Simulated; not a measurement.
# Br2N2Ca4, PBE: a self-consistent calculation at fixed positions

Program: an electronic-structure code (development build), plane waves with its own PAW datasets. The cell is a known structure type with other elements put in, then strained and with its atoms displaced. It was generated, and needn't be a real material.

## Input

Lengths are in Å, energies in eV and positions fractional. Keys for the starting density, mixing and convergence are left out.

```yaml
crystal:
  lattice:
    - [1.860002, 3.155383, -0.005522]
    - [-1.821153, 3.132953, -0.009989]
    - [0.02556, -0.051234, 21.114827]
  atoms:
    - { symbol: Br, position: [0.369816, 0.295278, 0.754613] }
    - { symbol: Br, position: [0.681216, 0.688732, 0.236522] }
    - { symbol: "N", position: [0.949465, 0.0694, 0.993932] }
    - { symbol: "N", position: [0.066741, 0.95879, 0.49333] }
    - { symbol: Ca, position: [0.315598, 0.300297, 0.085315] }
    - { symbol: Ca, position: [0.668848, 0.690189, 0.588945] }
    - { symbol: Ca, position: [0.296142, 0.351732, 0.417442] }
    - { symbol: Ca, position: [0.767522, 0.605181, 0.920189] }
kpoints:
  mp_grid: { grid: [6, 6, 1], shift: [0.0, 0.5, 0.0] }
magnetization:
  spin_polarized: false
scf:
  occupations: { method: fermi_dirac }
  lower_state_search: "off"
hamiltonian:
  pseudopotentials: { kind: paw }
  xc: pbe
basis:
  ecutwfc: 420
```

## Result

- Free energy: -13603.9783 eV per cell, -1700.4973 eV per atom (its zero depends on the PAW datasets)
- Energy extrapolated to zero smearing: -13603.8977 eV per cell
- Valence electrons: 64
- k-points at the start of the run: 18
- Spin: not polarised

Electrons near each atom are the smooth valence density's integral over a sphere (radii in Å: Br 1.40, N 1.02, Ca 1.40). The spheres may overlap, only waves up to 11 Å⁻¹ are summed, and the values aren't ionic charges.

| Atom | Electrons |
|---|---|
| Br 1 | 5.93 |
| Br 2 | 5.94 |
| N 3 | 4.50 |
| N 4 | 4.46 |
| Ca 5 | 8.31 |
| Ca 6 | 8.30 |
| Ca 7 | 8.41 |
| Ca 8 | 8.45 |

Long-wave Fourier components of the smooth valence density, as the integral over the cell of the density times exp(-iG·r), in electrons:

| h k l | d, Å | Re | Im |
|---|---|---|---|
| 0 0 1 | 21.115 | 0.99 | 0.05 |
| 0 0 2 | 10.557 | 15.0 | -0.61 |
| 0 0 3 | 7.038 | -1.08 | -0.28 |
| 0 0 4 | 5.279 | 4.40 | 4.00 |
| 0 0 5 | 4.223 | 3.32 | 0.03 |
| 0 0 6 | 3.519 | -24.2 | 3.56 |
| 1 0 0 | 3.194 | -2.88 | 0.18 |
| 0 1 0 | 3.160 | -7.25 | -1.95 |
| 1 0 -1 | 3.158 | 8.42 | 3.92 |
| 1 0 1 | 3.158 | -3.63 | 3.90 |
| 1 1 0 | 3.144 | -12.1 | -0.73 |
| 0 1 -1 | 3.127 | 2.75 | -3.97 |
| 0 1 1 | 3.123 | -4.92 | -4.81 |
| 1 1 -1 | 3.112 | -5.14 | -1.12 |

This state isn't known to be the ground state.
